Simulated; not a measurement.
# P4W2, a composed functional: a self-consistent calculation at fixed positions

Program: an electronic-structure code (development build), plane waves with its own PAW datasets. The cell is a slab in vacuum. It was generated, and needn't be a real material.

## Input

Lengths are in Å, energies in eV and positions fractional. Keys for the starting density, mixing and convergence are left out.

```yaml
crystal:
  lattice:
    - [3.152431, 0.0, 0.0]
    - [0.083877, -4.983468, 0.0]
    - [0.0, 0.0, 16.695153]
  atoms:
    - { symbol: P, position: [0.570539, 0.888558, 0.057972] }
    - { symbol: P, position: [0.033726, 0.364763, 0.284376] }
    - { symbol: P, position: [0.497789, 0.204919, 0.125203] }
    - { symbol: P, position: [0.993209, 0.732231, 0.189189] }
    - { symbol: W, position: [0.524174, 0.997362, 0.28519] }
    - { symbol: W, position: [0.971245, 0.517563, 0.050423] }
kpoints:
  mp_grid: { grid: [6, 4, 1], shift: [0.5, 0.0, 0.0] }
magnetization:
  spin_polarized: false
scf:
  occupations: { method: fermi_dirac }
  lower_state_search: "off"
hamiltonian:
  pseudopotentials: { kind: paw }
  xc: { exchange: { rpw86: 0.1, rpbe: 0.9 }, correlation: lyp }
basis:
  ecutwfc: 420
```

## Result

- Free energy: -23820.2913 eV per cell, -3970.0486 eV per atom (its zero depends on the PAW datasets)
- Energy extrapolated to zero smearing: -23820.2163 eV per cell
- Valence electrons: 48
- k-points at the start of the run: 12
- Spin: not polarised

Electrons near each atom are the smooth valence density's integral over a sphere (radii in Å: P 1.39, W 1.40). The spheres may overlap, only waves up to 11 Å⁻¹ are summed, and the values aren't ionic charges.

| Atom | Electrons |
|---|---|
| P 1 | 5.20 |
| P 2 | 4.64 |
| P 3 | 5.03 |
| P 4 | 4.64 |
| W 5 | 12.32 |
| W 6 | 12.49 |

Long-wave Fourier components of the smooth valence density, as its integral over the cell times exp(-iG·r), in electrons:

| h k l | d, Å | Re | Im |
|---|---|---|---|
| 0 0 1 | 16.695 | 18.7 | -31.9 |
| 0 0 2 | 8.348 | -5.12 | -10.6 |
| 0 0 3 | 5.565 | 11.5 | -1.73 |
| 0 1 0 | 4.984 | 0.98 | 1.07 |
| 0 1 1 | 4.775 | -9.28 | -3.39 |
| 0 1 -1 | 4.775 | -8.41 | 8.70 |
| 0 1 2 | 4.279 | -11.1 | 9.34 |
| 0 1 -2 | 4.279 | -15.2 | -4.91 |
| 0 0 4 | 4.174 | 8.58 | -19.2 |
| 0 1 3 | 3.712 | 0.93 | 10.6 |
| 0 1 -3 | 3.712 | -0.98 | -11.2 |
| 0 0 5 | 3.339 | -9.54 | -13.1 |
| 0 1 4 | 3.200 | 0.67 | 2.36 |
| 0 1 -4 | 3.200 | 2.69 | 0.78 |

This state isn't known to be the ground state.
